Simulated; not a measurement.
# Cl6Ga2, PBE: a self-consistent calculation at fixed positions

Program: an electronic-structure code (development build), plane waves with its own PAW datasets. The cell matches entry 8103997 of the Crystallography Open Database, at 0.976 times its volume per atom.

## Input

Lengths are in Å, energies in eV and positions fractional. Keys for the starting density, mixing and convergence are left out.

```yaml
crystal:
  lattice:
    - [0.0, 6.79849, 0.0]
    - [5.924752, -3.399245, 0.0]
    - [-1.845688, 3.399245, -5.678708]
  atoms:
    - { symbol: Cl, position: [0.7369, 0.0, 0.0] }
    - { symbol: Cl, position: [0.2631, 0.0, 0.0] }
    - { symbol: Cl, position: [0.30765, 0.1744, 0.5591] }
    - { symbol: Cl, position: [0.69235, 0.8256, 0.4409] }
    - { symbol: Cl, position: [0.17873, 0.55276, 0.1953] }
    - { symbol: Cl, position: [0.82127, 0.44724, 0.8047] }
    - { symbol: Ga, position: [0.34131, 0.91264, 0.23002] }
    - { symbol: Ga, position: [0.65869, 0.08736, 0.76998] }
kpoints:
  mp_grid: { grid: [3, 3, 3], shift: [0.0, 0.0, 0.5] }
magnetization:
  spin_polarized: false
scf:
  occupations: { method: gaussian, width: 0.1557 }
  lower_state_search: "off"
hamiltonian:
  pseudopotentials: { kind: paw }
  xc: pbe
basis:
  ecutwfc: 420
```

## Result

- Free energy: -14051.6367 eV per cell, -1756.4546 eV per atom (its zero depends on the PAW datasets)
- Energy extrapolated to zero smearing: -14051.6367 eV per cell
- Valence electrons: 68
- k-points at the start of the run: 10
- Spin: not polarised

Electrons near each atom are the smooth valence density's integral over a sphere (radii in Å: Cl 1.28, Ga 1.40). The spheres may overlap, only waves up to 11 Å⁻¹ are summed, and the values aren't ionic charges.

| Atom | Electrons |
|---|---|
| Cl 1 | 6.26 |
| Cl 2 | 6.26 |
| Cl 3 | 6.27 |
| Cl 4 | 6.27 |
| Cl 5 | 6.27 |
| Cl 6 | 6.27 |
| Ga 7 | 12.57 |
| Ga 8 | 12.57 |

Long-wave Fourier components of the smooth valence density, as its integral over the cell times exp(-iG·r), in electrons:

| h k l | d, Å | Re | Im |
|---|---|---|---|
| 0 0 1 | 5.679 | 7.32 | 0.00 |
| 0 1 0 | 5.635 | 24.9 | 0.00 |
| 1 0 0 | 5.553 | -12.3 | 0.00 |
| 1 -1 1 | 5.553 | -12.3 | 0.00 |
| 1 0 1 | 4.874 | -20.9 | 0.00 |
| 1 -1 0 | 4.874 | -20.9 | 0.00 |
| 0 1 -1 | 4.812 | -13.0 | 0.00 |
| 0 1 1 | 3.496 | 19.3 | 0.00 |
| 1 0 -1 | 3.434 | 22.1 | 0.00 |
| 1 -1 2 | 3.434 | 22.1 | 0.00 |
| 1 1 0 | 3.415 | -10.2 | 0.00 |
| 1 -2 1 | 3.415 | -10.2 | 0.00 |
| 2 -1 1 | 3.399 | 27.3 | 0.00 |
| 1 0 2 | 2.965 | -7.35 | 0.00 |

This state isn't known to be the ground state.
